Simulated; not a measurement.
# F8Mo2Na4, r2SCAN: a self-consistent calculation at fixed positions

Program: an electronic-structure code (development build), plane waves with its own PAW datasets. The cell is a known structure type with other elements put in, at an estimated volume. It was generated, and needn't be a real material.

## Input

Lengths are in Å, energies in eV and positions fractional. Keys for the starting density, mixing and convergence are left out.

```yaml
crystal:
  lattice:
    - [0.0, 4.67348219, 4.67348219]
    - [4.67348219, 0.0, 4.67348219]
    - [4.67348219, 4.67348219, 0.0]
  atoms:
    - { symbol: F, position: [0.26271, 0.26271, 0.26271] }
    - { symbol: F, position: [0.28813, 0.73729, 0.73729] }
    - { symbol: F, position: [0.26271, 0.26271, 0.71187] }
    - { symbol: F, position: [0.73729, 0.28813, 0.73729] }
    - { symbol: F, position: [0.71187, 0.26271, 0.26271] }
    - { symbol: F, position: [0.73729, 0.73729, 0.73729] }
    - { symbol: F, position: [0.26271, 0.71187, 0.26271] }
    - { symbol: F, position: [0.73729, 0.73729, 0.28813] }
    - { symbol: Mo, position: [0.375, 0.375, 0.375] }
    - { symbol: Mo, position: [0.625, 0.625, 0.625] }
    - { symbol: Na, position: [0.0, 0.0, 0.0] }
    - { symbol: Na, position: [0.5, 0.0, 0.0] }
    - { symbol: Na, position: [0.0, 0.0, 0.5] }
    - { symbol: Na, position: [0.0, 0.5, 0.0] }
kpoints:
  mp_grid: { grid: [4, 4, 4], shift: [0.0, 0.0, 0.0] }
magnetization:
  spin_polarized: false
scf:
  occupations: { method: fermi_dirac, width: 0.1383 }
  lower_state_search: "off"
hamiltonian:
  pseudopotentials: { kind: paw }
  xc: r2scan
basis:
  ecutwfc: 500
```

## Result

- Free energy: -22366.8264 eV per cell, -1597.6305 eV per atom (its zero depends on the PAW datasets)
- Energy extrapolated to zero smearing: -22366.4863 eV per cell
- Valence electrons: 120
- k-points at the start of the run: 8
- Spin: not polarised

Electrons near each atom are the smooth valence density's integral over a sphere (radii in Å: F 0.96, Mo 1.40, Na 1.40). The spheres may overlap, only waves up to 11 Å⁻¹ are summed, and the values aren't ionic charges.

| Atom | Electrons |
|---|---|
| F 1 | 6.84 |
| F 2 | 6.84 |
| F 3 | 6.84 |
| F 4 | 6.84 |
| F 5 | 6.84 |
| F 6 | 6.84 |
| F 7 | 6.84 |
| F 8 | 6.84 |
| Mo 9 | 14.12 |
| Mo 10 | 14.12 |
| Na 11 | 8.28 |
| Na 12 | 8.28 |
| Na 13 | 8.28 |
| Na 14 | 8.28 |

Long-wave Fourier components of the smooth valence density, as its integral over the cell times exp(-iG·r), in electrons:

| h k l | d, Å | Re | Im |
|---|---|---|---|
| 0 1 0 | 5.396 | -6.40 | 0.00 |
| 1 0 0 | 5.396 | -6.40 | 0.00 |
| 1 1 1 | 5.396 | 6.40 | 0.00 |
| 0 0 1 | 5.396 | -6.40 | 0.00 |
| 1 -1 0 | 3.305 | 18.0 | 0.00 |
| 0 1 -1 | 3.305 | 18.0 | 0.00 |
| 1 0 -1 | 3.305 | 18.0 | 0.00 |
| 1 2 1 | 3.305 | -18.0 | 0.00 |
| 2 1 1 | 3.305 | -18.0 | 0.00 |
| 1 1 2 | 3.305 | -18.0 | 0.00 |
| 0 2 1 | 2.818 | 25.2 | 0.00 |
| 1 2 0 | 2.818 | 25.2 | 0.00 |
| 1 -1 1 | 2.818 | -25.2 | 0.00 |
| 1 -1 -1 | 2.818 | -25.2 | 0.00 |

This state isn't known to be the ground state.
